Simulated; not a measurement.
# O6HfNa2H6, a composed functional: a self-consistent calculation at fixed positions

Program: an electronic-structure code (development build), plane waves with its own PAW datasets. The cell is disordered. It was generated, and needn't be a real material.

## Input

Lengths are in Å, energies in eV and positions fractional. Keys for the starting density, mixing and convergence are left out.

```yaml
crystal:
  lattice:
    - [6.651581, -0.809731, 1.092685]
    - [0.245034, 5.274102, -0.000879]
    - [0.183527, 1.384834, 4.404789]
  atoms:
    - { symbol: O, position: [0.596506, 0.014583, 0.10669] }
    - { symbol: O, position: [0.280824, 0.24423, 0.114286] }
    - { symbol: O, position: [0.387297, 0.968063, 0.500646] }
    - { symbol: O, position: [0.017151, 0.399603, 0.622521] }
    - { symbol: O, position: [0.104031, 0.027502, 0.410337] }
    - { symbol: O, position: [0.527612, 0.310533, 0.202452] }
    - { symbol: Hf, position: [0.235092, 0.730582, 0.113076] }
    - { symbol: Na, position: [0.509777, 0.509195, 0.63098] }
    - { symbol: Na, position: [0.756395, 0.056163, 0.557619] }
    - { symbol: H, position: [0.753407, 0.396482, 0.022942] }
    - { symbol: H, position: [0.845061, 0.621614, 0.660341] }
    - { symbol: H, position: [0.17542, 0.769656, 0.616046] }
    - { symbol: H, position: [0.247997, 0.207939, 0.5568] }
    - { symbol: H, position: [0.086481, 0.021995, 0.748137] }
    - { symbol: H, position: [0.022394, 0.346749, 0.138496] }
kpoints:
  mp_grid: { grid: [3, 4, 4], shift: [0.5, 0.0, 0.0] }
magnetization:
  spin_polarized: false
scf:
  occupations: { method: cold, width: 0.0213 }
  lower_state_search: "off"
hamiltonian:
  pseudopotentials: { kind: paw }
  xc: { exchange: b88, correlation: pbe }
basis:
  ecutwfc: 420
```

## Result

- Free energy: -22217.7675 eV per cell, -1481.1845 eV per atom (its zero depends on the PAW datasets)
- Energy extrapolated to zero smearing: -22217.7674 eV per cell
- Valence electrons: 86
- k-points at the start of the run: 26
- Spin: not polarised

Electrons near each atom are the smooth valence density's integral over a sphere (radii in Å: O 0.95, Hf 1.40, Na 1.40, H 0.66). The spheres may overlap, only waves up to 11 Å⁻¹ are summed, and the values aren't ionic charges.

| Atom | Electrons |
|---|---|
| O 1 | 5.37 |
| O 2 | 5.42 |
| O 3 | 5.44 |
| O 4 | 5.34 |
| O 5 | 5.49 |
| O 6 | 5.38 |
| Hf 7 | 23.46 |
| Na 8 | 8.30 |
| Na 9 | 8.31 |
| H 10 | 0.46 |
| H 11 | 0.49 |
| H 12 | 0.51 |
| H 13 | 0.45 |
| H 14 | 0.53 |
| H 15 | 0.48 |

Long-wave Fourier components of the smooth valence density, as its integral over the cell times exp(-iG·r), in electrons:

| h k l | d, Å | Re | Im |
|---|---|---|---|
| 1 0 0 | 6.650 | -8.50 | -24.1 |
| 0 1 0 | 4.993 | 6.14 | 4.82 |
| 0 0 1 | 4.328 | -0.61 | -14.4 |
| 1 -1 0 | 4.264 | -17.7 | 1.25 |
| 1 0 1 | 3.986 | -19.5 | -12.3 |
| 0 1 1 | 3.949 | -0.62 | 5.05 |
| 1 1 0 | 3.768 | 18.6 | 6.48 |
| 1 1 1 | 3.505 | 11.8 | 2.20 |
| 1 0 -1 | 3.351 | 13.6 | -17.8 |
| 2 0 0 | 3.325 | -10.7 | -9.42 |
| 1 -1 -1 | 3.296 | -6.47 | -14.7 |
| 2 -1 0 | 2.947 | -13.2 | 14.8 |
| 2 0 1 | 2.915 | -21.4 | 7.87 |
| 0 1 -1 | 2.853 | -10.9 | 16.9 |

This state isn't known to be the ground state.
